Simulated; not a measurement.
# Nb2Cu4S8K2, r2SCAN: a self-consistent calculation at fixed positions

Program: an electronic-structure code (development build), plane waves with its own PAW datasets. The cell is a known structure type with other elements put in, then strained and with its atoms displaced. It was generated, and needn't be a real material.

## Input

Lengths are in Å, energies in eV and positions fractional. Keys for the starting density, mixing and convergence are left out.

```yaml
crystal:
  lattice:
    - [-7.436638, 0.073011, -0.000479]
    - [0.000355, 0.011194, 5.592612]
    - [-0.089551, 9.203135, 2.814878]
  atoms:
    - { symbol: Nb, position: [0.764661, 0.408519, 0.219928] }
    - { symbol: Nb, position: [0.254572, 0.648728, 0.785488] }
    - { symbol: Cu, position: [0.038469, 0.451727, 0.010648] }
    - { symbol: Cu, position: [0.52461, 0.494609, 0.987119] }
    - { symbol: S, position: [0.747199, 0.799534, 0.986342] }
    - { symbol: S, position: [0.285828, 0.778924, 0.982962] }
    - { symbol: K, position: [0.758304, 0.908575, 0.629591] }
    - { symbol: K, position: [0.253374, 0.5811, 0.361657] }
    - { symbol: S, position: [0.731093, 0.511052, 0.415293] }
    - { symbol: S, position: [0.235301, 0.968939, 0.595553] }
    - { symbol: Cu, position: [0.749221, 0.861085, 0.196951] }
    - { symbol: Cu, position: [0.205216, 0.067999, 0.794131] }
    - { symbol: S, position: [0.033935, 0.132004, 0.215752] }
    - { symbol: S, position: [0.032934, 0.391059, 0.773401] }
    - { symbol: S, position: [0.465826, 0.165731, 0.226096] }
    - { symbol: S, position: [0.497565, 0.422997, 0.735131] }
kpoints:
  mp_grid: { grid: [3, 4, 2], shift: [0.5, 0.0, 0.5] }
magnetization:
  spin_polarized: false
scf:
  occupations: { method: cold, width: 0.025 }
  lower_state_search: "off"
hamiltonian:
  pseudopotentials: { kind: paw }
  xc: r2scan
basis:
  ecutwfc: 500
```

## Result

- Free energy: -45995.3228 eV per cell, -2874.7077 eV per atom (its zero depends on the PAW datasets)
- Energy extrapolated to zero smearing: -45995.3228 eV per cell
- Valence electrons: 168
- k-points at the start of the run: 12
- Spin: not polarised

Electrons near each atom are the smooth valence density's integral over a sphere (radii in Å: Nb 1.40, Cu 1.40, S 1.32, K 1.40). The spheres may overlap, only waves up to 11 Å⁻¹ are summed, and the values aren't ionic charges.

| Atom | Electrons |
|---|---|
| Nb 1 | 11.44 |
| Nb 2 | 12.07 |
| Cu 3 | 18.59 |
| Cu 4 | 18.51 |
| S 5 | 5.34 |
| S 6 | 5.63 |
| K 7 | 7.79 |
| K 8 | 7.79 |
| S 9 | 5.53 |
| S 10 | 5.63 |
| Cu 11 | 18.65 |
| Cu 12 | 19.20 |
| S 13 | 5.30 |
| S 14 | 5.60 |
| S 15 | 5.19 |
| S 16 | 5.34 |

Long-wave Fourier components of the smooth valence density, as the integral over the cell of the density times exp(-iG·r), in electrons:

| h k l | d, Å | Re | Im |
|---|---|---|---|
| 0 0 1 | 9.196 | 45.6 | 1.74 |
| 1 0 0 | 7.436 | 3.98 | -4.28 |
| 1 0 1 | 5.838 | 47.7 | 0.19 |
| 1 0 -1 | 5.728 | -44.6 | -3.20 |
| 0 1 1 | 5.357 | -23.5 | 6.81 |
| 0 1 0 | 5.345 | -21.8 | 7.96 |
| 0 0 2 | 4.598 | -17.5 | -1.80 |
| 1 1 1 | 4.358 | 8.05 | 5.71 |
| 1 -1 0 | 4.352 | 16.6 | 6.10 |
| 1 -1 -1 | 4.335 | -3.15 | 4.46 |
| 1 1 0 | 4.328 | -2.86 | -9.39 |
| 0 1 2 | 4.140 | -32.9 | -12.3 |
| 0 1 -1 | 4.123 | -27.2 | -9.00 |
| 1 0 2 | 3.945 | 24.2 | -0.18 |

This state isn't known to be the ground state.
